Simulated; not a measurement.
# Cl2N2Ti2, PBE0: a self-consistent calculation at fixed positions

Program: an electronic-structure code (development build), plane waves with its own PAW datasets. The cell matches entry 1537490 of the Crystallography Open Database, at 1.044 times its volume per atom.

## Input

Lengths are in Å, energies in eV and positions fractional. Keys for the starting density, mixing and convergence are left out.

```yaml
crystal:
  lattice:
    - [3.99445693, 0.0, 0.0]
    - [0.0, 3.30554754, 0.0]
    - [0.0, 0.0, 7.91687768]
  atoms:
    - { symbol: Cl, position: [0.0, 0.0, 0.33], spin: 0.0 }
    - { symbol: Cl, position: [0.5, 0.5, 0.67], spin: 0.0 }
    - { symbol: "N", position: [0.0, 0.0, 0.95], spin: 0.0 }
    - { symbol: "N", position: [0.5, 0.5, 0.05], spin: 0.0 }
    - { symbol: Ti, position: [0.0, 0.5, 0.1], spin: 1.0 }
    - { symbol: Ti, position: [0.5, 0.0, 0.9], spin: 1.0 }
kpoints:
  mp_grid: { grid: [3, 3, 1], shift: [0, 0, 0] }
magnetization:
  spin_polarized: true
scf:
  occupations: { method: gaussian, width: 0.0237 }
hamiltonian:
  pseudopotentials: { kind: paw }
  xc: pbe0
basis:
  ecutwfc: 420
```

## Result

The hybrid ran on the mesh above. Its free energy and density were then corrected to a 5×5×3 mesh, by adding the change that a PBE run showed between the two meshes.

- Free energy: -7936.9724 eV per cell, -1322.8287 eV per atom (its zero depends on the PAW datasets)
- Valence electrons: 48
- k-points at the start of the run: 4
- Spin: collinear, with every site's spin moment under 0.01 μB

Electrons near each atom are the smooth valence density's integral over a sphere (radii in Å: Cl 1.28, N 1.02, Ti 1.40). The spheres may overlap, only waves up to 11 Å⁻¹ are summed, and the values aren't ionic charges.

| Atom | Electrons |
|---|---|
| Cl 1 | 6.25 |
| Cl 2 | 6.25 |
| N 3 | 5.00 |
| N 4 | 5.00 |
| Ti 5 | 11.34 |
| Ti 6 | 11.34 |

Long-wave Fourier components of the smooth valence density, as its integral over the cell times exp(-iG·r), in electrons:

| h k l | d, Å | Re | Im |
|---|---|---|---|
| 0 0 1 | 7.917 | 20.5 | 0.00 |
| 0 0 2 | 3.958 | 6.90 | 0.00 |
| 1 0 1 | 3.566 | 0.00 | -14.5 |
| 1 0 -1 | 3.566 | 0.00 | 14.5 |
| 0 1 1 | 3.050 | 0.00 | 4.22 |
| 0 1 -1 | 3.050 | 0.00 | -4.22 |
| 1 0 2 | 2.812 | 0.00 | -3.73 |
| 1 0 -2 | 2.812 | 0.00 | 3.73 |
| 0 0 3 | 2.639 | 5.51 | 0.00 |
| 1 1 0 | 2.547 | -1.05 | 0.00 |
| 1 -1 0 | 2.547 | -1.05 | 0.00 |
| 0 1 2 | 2.537 | 0.00 | 19.6 |
| 0 1 -2 | 2.537 | 0.00 | -19.6 |
| 1 1 1 | 2.424 | -6.43 | 0.00 |

This state isn't known to be the ground state. A hybrid can settle in a wrong state on a partly filled d or f shell, so these values are doubtful.
